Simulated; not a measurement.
# CuTb, revPBE: a self-consistent calculation at fixed positions

Program: an electronic-structure code (development build), plane waves with its own PAW datasets. The cell matches entry 1524957 of the Crystallography Open Database, at 1.020 times its volume per atom.

## Input

Lengths are in Å, energies in eV and positions fractional. Keys for the starting density, mixing and convergence are left out.

```yaml
crystal:
  lattice:
    - [3.47983, 0.0, 0.0]
    - [0.0, 3.47983, 0.0]
    - [0.0, 0.0, 3.521101]
  atoms:
    - { symbol: Cu, position: [0.0, 0.0, 0.0] }
    - { symbol: Tb, position: [0.5, 0.5, 0.5] }
kpoints:
  mp_grid: { grid: [5, 5, 5], shift: [0.0, 0.0, 0.5] }
magnetization:
  spin_polarized: false
scf:
  occupations: { method: fermi_dirac, width: 0.0112 }
  lower_state_search: "off"
hamiltonian:
  pseudopotentials: { kind: paw }
  xc: revpbe
basis:
  ecutwfc: 420
```

## Result

- Free energy: -16575.4134 eV per cell, -8287.7067 eV per atom (its zero depends on the PAW datasets)
- Energy extrapolated to zero smearing: -16575.4055 eV per cell
- Valence electrons: 38
- k-points at the start of the run: 18
- Spin: not polarised

Electrons near each atom are the smooth valence density's integral over a sphere (radii in Å: Cu 1.40, Tb 1.40). The spheres may overlap, only waves up to 11 Å⁻¹ are summed, and the values aren't ionic charges.

| Atom | Electrons |
|---|---|
| Cu 1 | 18.41 |
| Tb 2 | 16.83 |

Long-wave Fourier components of the smooth valence density, as the integral over the cell of the density times exp(-iG·r), in electrons:

| h k l | d, Å | Re | Im |
|---|---|---|---|
| 0 0 1 | 3.521 | 2.59 | 0.00 |
| 0 1 0 | 3.480 | 2.62 | 0.00 |
| 1 0 0 | 3.480 | 2.62 | 0.00 |
| 0 1 1 | 2.475 | 23.0 | 0.00 |
| 0 1 -1 | 2.475 | 23.0 | 0.00 |
| 1 0 1 | 2.475 | 23.0 | 0.00 |
| 1 0 -1 | 2.475 | 23.0 | 0.00 |
| 1 1 0 | 2.461 | 22.9 | 0.00 |
| 1 -1 0 | 2.461 | 22.9 | 0.00 |
| 1 1 1 | 2.017 | 3.48 | 0.00 |
| 1 1 -1 | 2.017 | 3.48 | 0.00 |
| 1 -1 1 | 2.017 | 3.48 | 0.00 |
| 1 -1 -1 | 2.017 | 3.48 | 0.00 |
| 0 0 2 | 1.761 | 16.5 | 0.00 |

A later search on this cell and these settings reached a state 40 meV per atom lower, so the state above isn't the ground state. Spin polarisation was switched off, and a magnetic state may lie much lower.
